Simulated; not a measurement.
# ReNiO5Ca2, a composed functional: a self-consistent calculation at fixed positions

Program: an electronic-structure code (development build), plane waves with its own PAW datasets. The cell is a crystal's, with a point defect. It was generated, and needn't be a real material.

## Input

Lengths are in Å, energies in eV and positions fractional. Keys for the starting density, mixing and convergence are left out.

```yaml
crystal:
  lattice:
    - [-0.002627, 5.386547, 0.002784]
    - [5.387682, -0.002627, -0.006353]
    - [2.697064, 2.689972, -3.89413]
  atoms:
    - { symbol: Re, position: [0.479716, 0.492344, 0.03461] }
    - { symbol: Ni, position: [0.009233, 0.972706, 0.00695] }
    - { symbol: O, position: [0.15548, 0.268908, 0.035357] }
    - { symbol: O, position: [0.287499, 0.751278, 0.020037] }
    - { symbol: O, position: [0.719722, 0.176708, 0.997565] }
    - { symbol: O, position: [0.273073, 0.285692, 0.482828] }
    - { symbol: O, position: [0.776703, 0.742602, 0.491336] }
    - { symbol: Ca, position: [0.748009, 0.230532, 0.50736] }
    - { symbol: Ca, position: [0.245855, 0.782697, 0.499178] }
kpoints:
  mp_grid: { grid: [4, 4, 5], shift: [0.0, 0.0, 0.5] }
magnetization:
  spin_polarized: false
scf:
  occupations: { method: fermi_dirac }
  lower_state_search: "off"
hamiltonian:
  pseudopotentials: { kind: paw }
  xc: { exchange: { rpbe: 0.69, pbe: 0.31 }, correlation: pbe }
total_charge: -1
basis:
  ecutwfc: 420
```

## Result

- Free energy: -23192.2230 eV per cell, -2576.9137 eV per atom (its zero depends on the PAW datasets)
- Energy extrapolated to zero smearing: -23192.1201 eV per cell
- Valence electrons: 84
- k-points at the start of the run: 42
- Spin: not polarised

Electrons near each atom are the smooth valence density's integral over a sphere (radii in Å: Re 1.40, Ni 1.38, O 0.95, Ca 1.40). The spheres may overlap, only waves up to 11 Å⁻¹ are summed, and the values aren't ionic charges.

| Atom | Electrons |
|---|---|
| Re 1 | 14.89 |
| Ni 2 | 18.53 |
| O 3 | 5.71 |
| O 4 | 5.93 |
| O 5 | 5.70 |
| O 6 | 5.88 |
| O 7 | 5.71 |
| Ca 8 | 8.53 |
| Ca 9 | 8.50 |

Long-wave Fourier components of the smooth valence density, as its integral over the cell times exp(-iG·r), in electrons:

| h k l | d, Å | Re | Im |
|---|---|---|---|
| 0 1 1 | 4.435 | 5.05 | -0.60 |
| 1 0 0 | 4.432 | 5.66 | -6.36 |
| 1 0 1 | 4.427 | 2.62 | -5.19 |
| 0 1 0 | 4.425 | 7.06 | -2.50 |
| 0 0 1 | 3.892 | 16.6 | -5.07 |
| 1 -1 0 | 3.811 | 15.5 | 1.65 |
| 1 1 1 | 3.807 | 25.1 | -0.39 |
| 1 -1 -1 | 2.726 | 16.0 | 6.78 |
| 1 1 2 | 2.723 | 24.5 | -0.94 |
| 1 1 0 | 2.720 | 25.6 | 4.18 |
| 1 -1 1 | 2.720 | 17.3 | 0.27 |
| 0 2 1 | 2.694 | 26.8 | 0.19 |
| 2 0 1 | 2.693 | 28.5 | -6.22 |
| 0 1 2 | 2.340 | 7.19 | 0.59 |

This state isn't known to be the ground state.
